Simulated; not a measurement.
# LaS2Cs, a composed functional: a self-consistent calculation at fixed positions

Program: an electronic-structure code (development build), plane waves with its own PAW datasets. The cell is a known structure type with other elements put in, at an estimated volume. It was generated, and needn't be a real material.

## Input

Lengths are in Å, energies in eV and positions fractional. Keys for the starting density, mixing and convergence are left out.

```yaml
crystal:
  lattice:
    - [4.367893, 0.0, 0.0]
    - [-2.183946, 3.782711, 0.0]
    - [-2.183946, 1.260904, 7.77124]
  atoms:
    - { symbol: La, position: [0.5, 0.5, 0.5] }
    - { symbol: S, position: [0.2337, 0.7663, 0.7011] }
    - { symbol: S, position: [0.7663, 0.2337, 0.2989] }
    - { symbol: Cs, position: [0.0, 0.0, 0.0] }
kpoints:
  mp_grid: { grid: [5, 5, 3], shift: [0.0, 0.0, 0.5] }
magnetization:
  spin_polarized: false
scf:
  occupations: { method: fermi_dirac, width: 0.0457 }
  lower_state_search: "off"
hamiltonian:
  pseudopotentials: { kind: paw }
  xc: { exchange: slater, correlation: pbe }
basis:
  ecutwfc: 420
```

## Result

- Free energy: -13165.6007 eV per cell, -3291.4002 eV per atom (its zero depends on the PAW datasets)
- Energy extrapolated to zero smearing: -13165.6007 eV per cell
- Valence electrons: 32
- k-points at the start of the run: 24
- Spin: not polarised

Electrons near each atom are the smooth valence density's integral over a sphere (radii in Å: La 1.40, S 1.32, Cs 1.40). The spheres may overlap, only waves up to 11 Å⁻¹ are summed, and the values aren't ionic charges.

| Atom | Electrons |
|---|---|
| La 1 | 8.10 |
| S 2 | 5.22 |
| S 3 | 5.22 |
| Cs 4 | 6.68 |

Long-wave Fourier components of the smooth valence density, as its integral over the cell times exp(-iG·r), in electrons:

| h k l | d, Å | Re | Im |
|---|---|---|---|
| 0 0 1 | 7.771 | -5.01 | 0.00 |
| 0 0 2 | 3.886 | 4.04 | 0.00 |
| 1 -1 -1 | 3.734 | -0.32 | 0.00 |
| 0 1 0 | 3.734 | -0.32 | 0.00 |
| 1 0 0 | 3.734 | -0.32 | 0.00 |
| 1 -1 0 | 3.598 | 2.48 | 0.00 |
| 0 1 1 | 3.598 | 2.48 | 0.00 |
| 1 0 -1 | 3.598 | 2.48 | 0.00 |
| 0 1 -1 | 3.173 | 13.0 | 0.00 |
| 1 0 1 | 3.173 | 13.0 | 0.00 |
| 1 -1 -2 | 3.173 | 13.0 | 0.00 |
| 0 1 2 | 2.938 | 1.47 | 0.00 |
| 1 -1 1 | 2.938 | 1.47 | 0.00 |
| 1 0 -2 | 2.938 | 1.47 | 0.00 |

This state isn't known to be the ground state.
